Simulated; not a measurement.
# Lu4S8Na4, PBE: a self-consistent calculation at fixed positions

Program: an electronic-structure code (development build), plane waves with its own PAW datasets. The cell is strained, with displaced atoms. It was generated, and needn't be a real material.

## Input

Lengths are in Å, energies in eV and positions fractional. Keys for the starting density, mixing and convergence are left out.

```yaml
crystal:
  lattice:
    - [3.656844, 6.332912, -0.038984]
    - [-3.909471, 6.478767, -0.143302]
    - [0.13024, -2.224194, 6.433077]
  atoms:
    - { symbol: Lu, position: [0.016083, 0.992181, 0.026537] }
    - { symbol: Lu, position: [0.983295, 0.473878, 0.025528] }
    - { symbol: Lu, position: [0.520616, 0.985936, 0.011242] }
    - { symbol: Lu, position: [0.515217, 0.479983, 0.009891] }
    - { symbol: S, position: [0.142345, 0.128965, 0.752967] }
    - { symbol: S, position: [0.148871, 0.596857, 0.787664] }
    - { symbol: S, position: [0.653324, 0.130882, 0.759476] }
    - { symbol: S, position: [0.616467, 0.667112, 0.775001] }
    - { symbol: S, position: [0.430174, 0.369731, 0.242814] }
    - { symbol: S, position: [0.362955, 0.839915, 0.184239] }
    - { symbol: S, position: [0.866526, 0.408115, 0.249031] }
    - { symbol: S, position: [0.849873, 0.878545, 0.241857] }
    - { symbol: Na, position: [0.249236, 0.230986, 0.531131] }
    - { symbol: Na, position: [0.259319, 0.763732, 0.501053] }
    - { symbol: Na, position: [0.790102, 0.235423, 0.516153] }
    - { symbol: Na, position: [0.726053, 0.735548, 0.479985] }
kpoints:
  mp_grid: { grid: [3, 3, 3], shift: [0.0, 0.0, 0.5] }
magnetization:
  spin_polarized: false
scf:
  occupations: { method: fermi_dirac }
  lower_state_search: "off"
hamiltonian:
  pseudopotentials: { kind: paw }
  xc: pbe
basis:
  ecutwfc: 420
```

## Result

- Free energy: -72115.4073 eV per cell, -4507.2130 eV per atom (its zero depends on the PAW datasets)
- Energy extrapolated to zero smearing: -72115.4073 eV per cell
- Valence electrons: 184
- k-points at the start of the run: 14
- Spin: not polarised

Electrons near each atom are the smooth valence density's integral over a sphere (radii in Å: Lu 1.40, S 1.32, Na 1.40). The spheres may overlap, only waves up to 11 Å⁻¹ are summed, and the values aren't ionic charges.

| Atom | Electrons |
|---|---|
| Lu 1 | 23.02 |
| Lu 2 | 23.13 |
| Lu 3 | 23.19 |
| Lu 4 | 23.31 |
| S 5 | 5.50 |
| S 6 | 5.43 |
| S 7 | 5.46 |
| S 8 | 5.55 |
| S 9 | 5.52 |
| S 10 | 5.71 |
| S 11 | 5.73 |
| S 12 | 5.55 |
| Na 13 | 8.49 |
| Na 14 | 8.38 |
| Na 15 | 8.48 |
| Na 16 | 8.49 |

Long-wave Fourier components of the smooth valence density, as its integral over the cell times exp(-iG·r), in electrons:

| h k l | d, Å | Re | Im |
|---|---|---|---|
| 0 1 0 | 6.485 | 0.89 | -2.12 |
| 0 0 1 | 6.399 | 61.9 | -8.43 |
| 1 0 0 | 6.325 | -1.69 | 6.18 |
| 1 1 0 | 6.023 | 1.69 | -10.7 |
| 1 1 -1 | 5.394 | 1.39 | 1.06 |
| 0 1 -1 | 5.111 | -5.21 | -2.56 |
| 1 0 -1 | 4.896 | -6.53 | 6.57 |
| 1 0 1 | 4.184 | 2.21 | 0.64 |
| 0 1 1 | 4.148 | 2.35 | 0.70 |
| 1 1 1 | 3.790 | 0.27 | -2.02 |
| 1 -1 0 | 3.780 | 0.02 | 1.46 |
| 1 2 -1 | 3.661 | -5.38 | 6.22 |
| 1 2 0 | 3.587 | 2.75 | 3.25 |
| 2 1 -1 | 3.525 | 5.76 | -12.2 |

This state isn't known to be the ground state.
